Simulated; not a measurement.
# Be2Li2P2, LDA: a self-consistent calculation at fixed positions

Program: an electronic-structure code (development build), plane waves with its own PAW datasets. The cell is strained, with displaced atoms. It was generated, and needn't be a real material. It carries a charge of -2 e.

## Input

Lengths are in Å, energies in eV and positions fractional. Keys for the starting density, mixing and convergence are left out.

```yaml
crystal:
  lattice:
    - [3.576625, -0.002566, 0.005554]
    - [-0.002566, 3.575786, 0.032643]
    - [0.009262, 0.054438, 5.934768]
  atoms:
    - { symbol: Be, position: [0.001167, 0.971709, 0.986667] }
    - { symbol: Be, position: [0.482699, 0.471477, 0.986092] }
    - { symbol: Li, position: [0.503355, 0.983359, 0.665286] }
    - { symbol: Li, position: [0.016073, 0.510538, 0.34221] }
    - { symbol: P, position: [0.509932, 0.995038, 0.216581] }
    - { symbol: P, position: [0.948301, 0.501779, 0.785343] }
kpoints:
  mp_grid: { grid: [5, 5, 3], shift: [0.0, 0.0, 0.5] }
magnetization:
  spin_polarized: false
scf:
  occupations: { method: fermi_dirac }
  lower_state_search: "off"
hamiltonian:
  pseudopotentials: { kind: paw }
  xc: lda
total_charge: -2
basis:
  ecutwfc: 420
```

## Result

- Free energy: -2019.3574 eV per cell, -336.5596 eV per atom (its zero depends on the PAW datasets)
- Energy extrapolated to zero smearing: -2019.3219 eV per cell
- Valence electrons: 22
- k-points at the start of the run: 38
- Spin: not polarised

Electrons near each atom are the smooth valence density's integral over a sphere (radii in Å: Be 1.31, Li 1.40, P 1.39). The spheres may overlap, only waves up to 11 Å⁻¹ are summed, and the values aren't ionic charges.

| Atom | Electrons |
|---|---|
| Be 1 | 2.61 |
| Be 2 | 2.64 |
| Li 3 | 3.20 |
| Li 4 | 3.10 |
| P 5 | 4.99 |
| P 6 | 5.14 |

Long-wave Fourier components of the smooth valence density, as the integral over the cell of the density times exp(-iG·r), in electrons:

| h k l | d, Å | Re | Im |
|---|---|---|---|
| 0 0 1 | 5.934 | 1.95 | 0.32 |
| 1 0 0 | 3.577 | -0.17 | 0.73 |
| 0 1 0 | 3.575 | 0.02 | 0.47 |
| 0 1 1 | 3.087 | 0.02 | -0.78 |
| 1 0 1 | 3.067 | -0.77 | 0.64 |
| 1 0 -1 | 3.059 | 0.62 | -0.32 |
| 0 1 -1 | 3.038 | 0.09 | 0.39 |
| 0 0 2 | 2.967 | -3.71 | 0.38 |
| 1 -1 0 | 2.530 | -4.91 | -0.16 |
| 1 1 0 | 2.527 | -4.92 | 0.00 |
| 1 1 1 | 2.337 | 2.38 | 0.02 |
| 1 -1 -1 | 2.337 | 1.52 | -0.34 |
| 1 -1 1 | 2.319 | 1.99 | -0.21 |
| 1 1 -1 | 2.312 | 1.11 | -0.03 |

This state isn't known to be the ground state.
